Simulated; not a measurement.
# Zr4N4Br4, a composed functional: a self-consistent calculation at fixed positions

Program: an electronic-structure code (development build), plane waves with its own PAW datasets. The cell is a slab in vacuum. It was generated, and needn't be a real material.

## Input

Lengths are in Å, energies in eV and positions fractional. Keys for the starting density, mixing and convergence are left out.

```yaml
crystal:
  lattice:
    - [4.156685, 0.0, 0.0]
    - [-0.206218, -8.751763, 0.0]
    - [0.0, 0.0, 16.526251]
  atoms:
    - { symbol: Zr, position: [0.961511, 0.096637, 0.161735] }
    - { symbol: Zr, position: [0.96874, 0.075865, 0.388061] }
    - { symbol: Zr, position: [0.584275, 0.887193, 0.060853] }
    - { symbol: Zr, position: [0.504721, 0.911086, 0.278565] }
    - { symbol: "N", position: [0.036881, 0.945101, 0.061957] }
    - { symbol: "N", position: [0.978075, 0.971665, 0.2834] }
    - { symbol: "N", position: [0.53484, 0.019914, 0.164825] }
    - { symbol: "N", position: [0.508803, 0.037229, 0.378333] }
    - { symbol: Br, position: [0.016427, 0.363947, 0.044158] }
    - { symbol: Br, position: [0.952992, 0.346099, 0.286921] }
    - { symbol: Br, position: [0.502345, 0.62248, 0.170867] }
    - { symbol: Br, position: [0.50057, 0.64085, 0.38309] }
kpoints:
  mp_grid: { grid: [4, 2, 1], shift: [0.5, 0.5, 0.0] }
magnetization:
  spin_polarized: false
scf:
  occupations: { method: fermi_dirac }
  lower_state_search: "off"
hamiltonian:
  pseudopotentials: { kind: paw }
  xc: { exchange: { slater: 0.52, pbe: 0.48 }, correlation: lda }
basis:
  ecutwfc: 420
```

## Result

- Free energy: -29163.1158 eV per cell, -2430.2596 eV per atom (its zero depends on the PAW datasets)
- Energy extrapolated to zero smearing: -29163.1137 eV per cell
- Valence electrons: 96
- k-points at the start of the run: 4
- Spin: not polarised

Electrons near each atom are the smooth valence density's integral over a sphere (radii in Å: Zr 1.40, N 1.02, Br 1.40). The spheres may overlap, only waves up to 11 Å⁻¹ are summed, and the values aren't ionic charges.

| Atom | Electrons |
|---|---|
| Zr 1 | 10.35 |
| Zr 2 | 10.43 |
| Zr 3 | 10.26 |
| Zr 4 | 10.46 |
| N 5 | 4.93 |
| N 6 | 5.10 |
| N 7 | 5.14 |
| N 8 | 5.04 |
| Br 9 | 5.99 |
| Br 10 | 6.01 |
| Br 11 | 5.97 |
| Br 12 | 6.01 |

Long-wave Fourier components of the smooth valence density, as its integral over the cell times exp(-iG·r), in electrons:

| h k l | d, Å | Re | Im |
|---|---|---|---|
| 0 0 1 | 16.526 | 11.7 | -66.7 |
| 0 1 0 | 8.752 | 37.6 | 1.67 |
| 0 0 2 | 8.263 | -11.5 | -2.94 |
| 0 1 1 | 7.734 | 4.02 | -25.2 |
| 0 1 -1 | 7.734 | 2.28 | 29.8 |
| 0 1 2 | 6.008 | -4.14 | -0.43 |
| 0 1 -2 | 6.008 | -8.49 | 2.06 |
| 0 0 3 | 5.509 | 12.2 | -17.5 |
| 0 1 3 | 4.662 | 4.48 | -6.43 |
| 0 1 -3 | 4.662 | 2.98 | 9.56 |
| 0 2 0 | 4.376 | 24.8 | 2.04 |
| 0 2 1 | 4.230 | -1.35 | -3.73 |
| 0 2 -1 | 4.230 | 2.56 | 33.1 |
| 1 0 0 | 4.155 | 0.43 | 9.31 |

This state isn't known to be the ground state.
